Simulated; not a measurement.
# O6Au4, PBE: a self-consistent calculation at fixed positions

Program: an electronic-structure code (development build), plane waves with its own PAW datasets. The cell matches entry 2105390 of the Crystallography Open Database, at 1.007 times its volume per atom.

## Input

Lengths are in Å, energies in eV and positions fractional. Keys for the starting density, mixing and convergence are left out.

```yaml
crystal:
  lattice:
    - [0.0, 0.0, 3.847346]
    - [0.0, -5.272809, 1.923673]
    - [6.429118, 0.0, -1.923673]
  atoms:
    - { symbol: O, position: [0.8107, 0.0, 1.0] }
    - { symbol: O, position: [0.5607, 0.5, 0.5] }
    - { symbol: O, position: [0.9391, 0.5332, 0.165] }
    - { symbol: O, position: [0.3073, 0.4668, 0.835] }
    - { symbol: O, position: [0.5241, 0.0332, 0.335] }
    - { symbol: O, position: [0.2223, 0.9668, 0.665] }
    - { symbol: Au, position: [0.5871, 0.7342, 0.9084] }
    - { symbol: Au, position: [0.4129, 0.2658, 0.0916] }
    - { symbol: Au, position: [0.4287, 0.2342, 0.5916] }
    - { symbol: Au, position: [0.0713, 0.7658, 0.4084] }
kpoints:
  mp_grid: { grid: [5, 4, 3], shift: [0.5, 0.5, 0.5] }
magnetization:
  spin_polarized: false
scf:
  occupations: { method: fermi_dirac }
  lower_state_search: "off"
hamiltonian:
  pseudopotentials: { kind: paw }
  xc: pbe
basis:
  ecutwfc: 420
```

## Result

- Free energy: -55987.6268 eV per cell, -5598.7627 eV per atom (its zero depends on the PAW datasets)
- Energy extrapolated to zero smearing: -55987.6256 eV per cell
- Valence electrons: 112
- k-points at the start of the run: 30
- Spin: not polarised

Electrons near each atom are the smooth valence density's integral over a sphere (radii in Å: O 0.95, Au 1.40). The spheres may overlap, only waves up to 11 Å⁻¹ are summed, and the values aren't ionic charges.

| Atom | Electrons |
|---|---|
| O 1 | 5.66 |
| O 2 | 5.66 |
| O 3 | 5.64 |
| O 4 | 5.64 |
| O 5 | 5.64 |
| O 6 | 5.64 |
| Au 7 | 18.16 |
| Au 8 | 18.16 |
| Au 9 | 18.16 |
| Au 10 | 18.16 |

Long-wave Fourier components of the smooth valence density, as its integral over the cell times exp(-iG·r), in electrons:

| h k l | d, Å | Re | Im |
|---|---|---|---|
| 0 1 1 | 4.077 | -4.54 | 0.00 |
| 0 1 -1 | 4.077 | -4.54 | 0.00 |
| 1 0 0 | 3.479 | -25.7 | -11.6 |
| 1 0 -1 | 3.479 | -11.6 | 25.7 |
| 1 1 0 | 3.479 | -11.6 | 25.7 |
| 1 1 -1 | 3.479 | -25.7 | -11.6 |
| 0 0 2 | 3.215 | 20.2 | 0.00 |
| 1 0 1 | 2.763 | -4.61 | -0.24 |
| 1 0 -2 | 2.763 | 0.24 | -4.61 |
| 1 1 1 | 2.763 | 0.24 | -4.61 |
| 1 1 -2 | 2.763 | -4.61 | -0.24 |
| 0 1 2 | 2.745 | -35.8 | 0.00 |
| 0 1 -2 | 2.745 | 35.8 | 0.00 |
| 0 2 0 | 2.636 | -17.5 | 0.00 |

This state isn't known to be the ground state.
